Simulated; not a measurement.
# Te2AuAg, a composed functional: a self-consistent calculation at fixed positions

Program: an electronic-structure code (development build), plane waves with its own PAW datasets. The cell is a known structure type with other elements put in, at an estimated volume. It was generated, and needn't be a real material.

## Input

Lengths are in Å, energies in eV and positions fractional. Keys for the starting density, mixing and convergence are left out.

```yaml
crystal:
  lattice:
    - [3.19295, 0.0, 0.0]
    - [0.0, 4.144694, 0.0]
    - [0.0, 0.0, 7.035747]
  atoms:
    - { symbol: Te, position: [0.5, 0.5, 0.779] }
    - { symbol: Au, position: [0.5, 0.0, 0.539] }
    - { symbol: Ag, position: [0.0, 0.5, 0.462] }
    - { symbol: Te, position: [0.0, 0.0, 0.22] }
kpoints:
  mp_grid: { grid: [6, 4, 3], shift: [0.5, 0.5, 0.0] }
magnetization:
  spin_polarized: false
scf:
  occupations: { method: methfessel_paxton, width: 0.0356 }
  lower_state_search: "off"
hamiltonian:
  pseudopotentials: { kind: paw }
  xc: { exchange: pbe, correlation: pbe }
basis:
  ecutwfc: 420
```

## Result

- Free energy: -34698.5444 eV per cell, -8674.6361 eV per atom (its zero depends on the PAW datasets)
- Energy extrapolated to zero smearing: -34698.5442 eV per cell
- Valence electrons: 70
- k-points at the start of the run: 12
- Spin: not polarised

Electrons near each atom are the smooth valence density's integral over a sphere (radii in Å: Te 1.40, Au 1.40, Ag 1.40). The spheres may overlap, only waves up to 11 Å⁻¹ are summed, and the values aren't ionic charges.

| Atom | Electrons |
|---|---|
| Te 1 | 14.16 |
| Au 2 | 18.18 |
| Ag 3 | 18.48 |
| Te 4 | 14.16 |

Long-wave Fourier components of the smooth valence density, as its integral over the cell times exp(-iG·r), in electrons:

| h k l | d, Å | Re | Im |
|---|---|---|---|
| 0 0 1 | 7.036 | -28.4 | 0.06 |
| 0 1 0 | 4.145 | -0.56 | 0.00 |
| 0 1 1 | 3.571 | 0.76 | -14.4 |
| 0 1 -1 | 3.571 | 0.76 | 14.4 |
| 0 0 2 | 3.518 | 4.29 | 0.04 |
| 1 0 0 | 3.193 | 0.88 | 0.00 |
| 1 0 1 | 2.908 | -0.88 | -23.6 |
| 1 0 -1 | 2.908 | -0.88 | 23.6 |
| 0 1 2 | 2.682 | -0.95 | -16.4 |
| 0 1 -2 | 2.682 | -0.95 | 16.4 |
| 1 1 0 | 2.529 | -4.89 | 0.00 |
| 1 -1 0 | 2.529 | -4.89 | 0.00 |
| 1 1 1 | 2.380 | 21.6 | 0.23 |
| 1 1 -1 | 2.380 | 21.6 | -0.23 |

This state isn't known to be the ground state.
